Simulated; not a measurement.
# TbO2, PBE +U with spin-orbit coupling: a self-consistent calculation at fixed positions

Program: an electronic-structure code (development build), plane waves with its own PAW datasets. The cell is a known structure type with other elements put in, at an estimated volume. It was generated, and needn't be a real material.

## Input

Lengths are in Å, energies in eV and positions fractional. Keys for the starting density, mixing and convergence are left out.

```yaml
crystal:
  lattice:
    - [0.0, 2.55103187, 2.55103187]
    - [2.55103187, 0.0, 2.55103187]
    - [2.55103187, 2.55103187, 0.0]
  atoms:
    - { symbol: Tb, position: [0.0, 0.0, 0.0] }
    - { symbol: O, position: [0.25, 0.25, 0.25] }
    - { symbol: O, position: [0.75, 0.75, 0.75] }
kpoints:
  mp_grid: { grid: [6, 6, 6], shift: [0.0, 0.0, 0.0] }
magnetization:
  noncollinear: true
  spin_orbit: true
scf:
  occupations: { method: gaussian, width: 0.0511 }
hamiltonian:
  pseudopotentials: { kind: paw_fr }
  xc: pbe
  hubbard:
    projectors: all-electron-ortho-atomic
    sites: [{ species: Tb, l: f, u_eff: 6.51 }]
basis:
  ecutwfc: 420
```

## Result

- Free energy: -11086.0991 eV per cell, -3695.3664 eV per atom (its zero depends on the PAW datasets)
- Energy extrapolated to zero smearing: -11086.0959 eV per cell
- Valence electrons: 31
- k-points at the start of the run: 112 (the crystal's symmetry wasn't imposed)
- Spin: spinor wavefunctions, with every site's spin moment under 0.01 μB

Electrons near each atom are the smooth valence density's integral over a sphere (radii in Å: Tb 1.40, O 0.95). The spheres may overlap, only waves up to 11 Å⁻¹ are summed, and the values aren't ionic charges.

| Atom | Electrons |
|---|---|
| Tb 1 | 17.29 |
| O 2 | 5.73 |
| O 3 | 5.73 |

Eigenvalues of the Hubbard occupation matrices (spin and orbital together):

- Tb 1 4f: 0.01 0.01 0.02 0.02 0.04 0.04 0.97 0.97 0.99 0.99 0.99 0.99 1.00 1.00

Long-wave Fourier components of the smooth valence density, as its integral over the cell times exp(-iG·r), in electrons:

| h k l | d, Å | Re | Im |
|---|---|---|---|
| 0 0 1 | 2.946 | 11.4 | 0.00 |
| 0 1 0 | 2.946 | 11.4 | 0.00 |
| 1 0 0 | 2.946 | 11.4 | 0.00 |
| 1 1 1 | 2.946 | 11.4 | 0.00 |
| 0 1 1 | 2.551 | 2.05 | 0.00 |
| 1 0 1 | 2.551 | 2.05 | 0.00 |
| 1 1 0 | 2.551 | 2.05 | 0.00 |
| 1 2 1 | 1.804 | 11.7 | 0.00 |
| 2 1 1 | 1.804 | 11.7 | 0.00 |
| 0 1 -1 | 1.804 | 11.7 | 0.00 |
| 1 0 -1 | 1.804 | 11.7 | 0.00 |
| 1 1 2 | 1.804 | 11.7 | 0.00 |
| 1 -1 0 | 1.804 | 11.7 | 0.00 |
| 0 1 2 | 1.538 | 4.82 | 0.00 |

A later search on this cell and these settings reached a lower state, so the state above isn't the ground state. An open f shell has many self-consistent states, and a run often ends in a higher one.
